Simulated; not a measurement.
# W2N4, PBE with spin-orbit coupling: a self-consistent calculation at fixed positions

Program: an electronic-structure code (development build), plane waves with its own PAW datasets. The cell is strained, with displaced atoms. It was generated, and needn't be a real material.

## Input

Lengths are in Å, energies in eV and positions fractional. Keys for the starting density, mixing and convergence are left out.

```yaml
crystal:
  lattice:
    - [4.199088, 2.382893, -0.083497]
    - [-1.428307, 2.432449, 0.023339]
    - [-0.086739, -1.620733, 5.235204]
  atoms:
    - { symbol: W, position: [0.011706, 0.008749, 0.019516] }
    - { symbol: W, position: [0.502562, 0.453104, 0.010146] }
    - { symbol: "N", position: [0.077484, 0.279605, 0.538568] }
    - { symbol: "N", position: [0.584264, 0.773771, 0.531595] }
    - { symbol: "N", position: [0.426481, 0.261928, 0.468668] }
    - { symbol: "N", position: [0.915817, 0.762095, 0.466428] }
kpoints:
  mp_grid: { grid: [4, 7, 4], shift: [0.5, 0.0, 0.0] }
magnetization:
  noncollinear: true
  spin_orbit: true
scf:
  occupations: { method: fermi_dirac, width: 0.1392 }
hamiltonian:
  pseudopotentials: { kind: paw_fr }
  xc: pbe
basis:
  ecutwfc: 420
```

## Result

- Free energy: -22339.1239 eV per cell, -3723.1873 eV per atom (its zero depends on the PAW datasets)
- Energy extrapolated to zero smearing: -22338.9950 eV per cell
- Valence electrons: 48
- k-points at the start of the run: 56
- Spin: spinor wavefunctions, with every site's spin moment under 0.01 μB

Electrons near each atom are the smooth valence density's integral over a sphere (radii in Å: W 1.40, N 1.02). The spheres may overlap, only waves up to 11 Å⁻¹ are summed, and the values aren't ionic charges.

| Atom | Electrons |
|---|---|
| W 1 | 12.28 |
| W 2 | 12.28 |
| N 3 | 4.74 |
| N 4 | 4.81 |
| N 5 | 4.77 |
| N 6 | 4.79 |

Long-wave Fourier components of the smooth valence density, as its integral over the cell times exp(-iG·r), in electrons:

| h k l | d, Å | Re | Im |
|---|---|---|---|
| 0 0 1 | 5.230 | 5.37 | -1.91 |
| 1 0 0 | 4.745 | -0.08 | -0.23 |
| 1 0 -1 | 3.891 | -0.03 | -0.49 |
| 1 0 1 | 3.229 | 0.05 | -1.11 |
| 0 1 0 | 2.734 | 0.17 | -2.26 |
| 0 1 -1 | 2.712 | 0.34 | -1.80 |
| 0 0 2 | 2.615 | 22.5 | -2.51 |
| 1 0 -2 | 2.494 | -0.04 | 0.75 |
| 1 -1 0 | 2.433 | 15.0 | -1.17 |
| 1 1 -1 | 2.393 | 13.5 | 1.33 |
| 2 0 0 | 2.372 | 15.6 | -1.02 |
| 2 0 -1 | 2.329 | 2.97 | 0.10 |
| 1 -1 1 | 2.318 | 3.41 | -3.24 |
| 1 1 0 | 2.310 | 4.37 | 1.38 |

This state isn't known to be the ground state.
